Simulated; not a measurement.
# Ho3In3Sb3, PBE: a self-consistent calculation at fixed positions

Program: an electronic-structure code (development build), plane waves with its own PAW datasets. The cell is a known structure type with other elements put in, then strained and with its atoms displaced. It was generated, and needn't be a real material.

## Input

Lengths are in Å, energies in eV and positions fractional. Keys for the starting density, mixing and convergence are left out.

```yaml
crystal:
  lattice:
    - [3.906882, 6.787913, 0.009544]
    - [-3.919974, 6.795471, 0.008044]
    - [0.000757, 0.005124, 3.944495]
  atoms:
    - { symbol: Ho, position: [0.5947, 0.405344, 0.517757] }
    - { symbol: Ho, position: [0.42065, 0.995444, 0.489003] }
    - { symbol: Ho, position: [0.996683, 0.584391, 0.472896] }
    - { symbol: In, position: [0.253508, 0.750006, 0.982858] }
    - { symbol: In, position: [0.759379, 0.000604, 0.021399] }
    - { symbol: In, position: [0.999755, 0.253438, 0.997998] }
    - { symbol: Sb, position: [0.332865, 0.337535, 0.001728] }
    - { symbol: Sb, position: [0.674232, 0.658551, 0.98225] }
    - { symbol: Sb, position: [0.993194, 0.997814, 0.487912] }
kpoints:
  mp_grid: { grid: [3, 3, 5], shift: [0.0, 0.0, 0.0] }
magnetization:
  spin_polarized: false
scf:
  occupations: { method: fermi_dirac }
  lower_state_search: "off"
hamiltonian:
  pseudopotentials: { kind: paw }
  xc: pbe
basis:
  ecutwfc: 420
```

## Result

- Free energy: -70200.4270 eV per cell, -7800.0474 eV per atom (its zero depends on the PAW datasets)
- Energy extrapolated to zero smearing: -70199.4336 eV per cell
- Valence electrons: 147
- k-points at the start of the run: 23
- Spin: not polarised

Electrons near each atom are the smooth valence density's integral over a sphere (radii in Å: Ho 1.40, In 1.40, Sb 1.40). The spheres may overlap, only waves up to 11 Å⁻¹ are summed, and the values aren't ionic charges.

| Atom | Electrons |
|---|---|
| Ho 1 | 19.07 |
| Ho 2 | 19.02 |
| Ho 3 | 19.07 |
| In 4 | 11.62 |
| In 5 | 11.69 |
| In 6 | 11.63 |
| Sb 7 | 13.33 |
| Sb 8 | 13.36 |
| Sb 9 | 13.44 |

Long-wave Fourier components of the smooth valence density, as its integral over the cell times exp(-iG·r), in electrons:

| h k l | d, Å | Re | Im |
|---|---|---|---|
| 1 1 0 | 6.792 | -1.77 | 0.31 |
| 0 1 0 | 6.787 | -2.83 | -0.53 |
| 1 0 0 | 6.776 | -0.96 | 2.81 |
| 0 0 1 | 3.945 | -8.89 | -1.89 |
| 1 2 0 | 3.922 | 5.32 | -11.4 |
| 2 1 0 | 3.916 | 3.59 | 13.0 |
| 1 -1 0 | 3.913 | 1.57 | -12.0 |
| 1 1 1 | 3.415 | 3.13 | 3.97 |
| 0 1 1 | 3.412 | -1.72 | -2.59 |
| 1 0 1 | 3.411 | -0.31 | -5.94 |
| 0 1 -1 | 3.409 | -2.54 | 2.70 |
| 1 1 -1 | 3.407 | -2.98 | -4.69 |
| 1 0 -1 | 3.406 | 0.42 | 2.37 |
| 2 2 0 | 3.396 | 20.8 | 2.58 |

This state isn't known to be the ground state.
